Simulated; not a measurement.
# Ce2H2Ge2Co2, a composed functional: a self-consistent calculation at fixed positions

Program: an electronic-structure code (development build), plane waves with its own PAW datasets. The cell is strained, with displaced atoms. It was generated, and needn't be a real material.

## Input

Lengths are in Å, energies in eV and positions fractional. Keys for the starting density, mixing and convergence are left out.

```yaml
crystal:
  lattice:
    - [4.038451, -0.052302, 0.040107]
    - [-0.052302, 3.93, -0.027449]
    - [0.07679, -0.052554, 7.510475]
  atoms:
    - { symbol: Ce, position: [0.248366, 0.234307, 0.645111] }
    - { symbol: Ce, position: [0.767981, 0.712601, 0.347165] }
    - { symbol: H, position: [0.270858, 0.792001, 0.493583] }
    - { symbol: H, position: [0.673268, 0.313953, 0.523758] }
    - { symbol: Ge, position: [0.215842, 0.266343, 0.187867] }
    - { symbol: Ge, position: [0.746658, 0.752515, 0.843495] }
    - { symbol: Co, position: [0.723282, 0.27178, 0.02457] }
    - { symbol: Co, position: [0.269754, 0.751254, 0.00248] }
kpoints:
  mp_grid: { grid: [5, 5, 3], shift: [0.0, 0.5, 0.5] }
magnetization:
  spin_polarized: false
scf:
  occupations: { method: fermi_dirac }
  lower_state_search: "off"
hamiltonian:
  pseudopotentials: { kind: paw }
  xc: { exchange: { rpw86: 0.46, b88: 0.54 }, correlation: lyp }
basis:
  ecutwfc: 420
```

## Result

- Free energy: -32169.9440 eV per cell, -4021.2430 eV per atom (its zero depends on the PAW datasets)
- Energy extrapolated to zero smearing: -32169.7229 eV per cell
- Valence electrons: 88
- k-points at the start of the run: 38
- Spin: not polarised

Electrons near each atom are the smooth valence density's integral over a sphere (radii in Å: Ce 1.40, H 0.66, Ge 1.40, Co 1.39). The spheres may overlap, only waves up to 11 Å⁻¹ are summed, and the values aren't ionic charges.

| Atom | Electrons |
|---|---|
| Ce 1 | 9.44 |
| Ce 2 | 9.47 |
| H 3 | 0.75 |
| H 4 | 0.77 |
| Ge 5 | 13.37 |
| Ge 6 | 13.32 |
| Co 7 | 16.89 |
| Co 8 | 16.89 |

Long-wave Fourier components of the smooth valence density, as its integral over the cell times exp(-iG·r), in electrons:

| h k l | d, Å | Re | Im |
|---|---|---|---|
| 0 0 1 | 7.509 | 30.4 | -4.14 |
| 1 0 0 | 4.037 | -1.69 | 0.03 |
| 0 1 0 | 3.929 | -3.84 | 0.07 |
| 0 0 2 | 3.754 | 13.1 | -2.65 |
| 1 0 1 | 3.585 | -10.4 | -0.45 |
| 1 0 -1 | 3.526 | 4.17 | 4.49 |
| 0 1 -1 | 3.501 | 9.59 | -0.56 |
| 0 1 1 | 3.462 | -12.6 | 5.33 |
| 1 -1 0 | 2.853 | 1.29 | -1.47 |
| 1 1 0 | 2.780 | -0.83 | -3.48 |
| 1 0 2 | 2.777 | -24.3 | 1.34 |
| 0 1 -2 | 2.733 | 24.9 | 3.17 |
| 1 0 -2 | 2.722 | 13.1 | 2.16 |
| 0 1 2 | 2.696 | -25.9 | 3.52 |

This state isn't known to be the ground state.
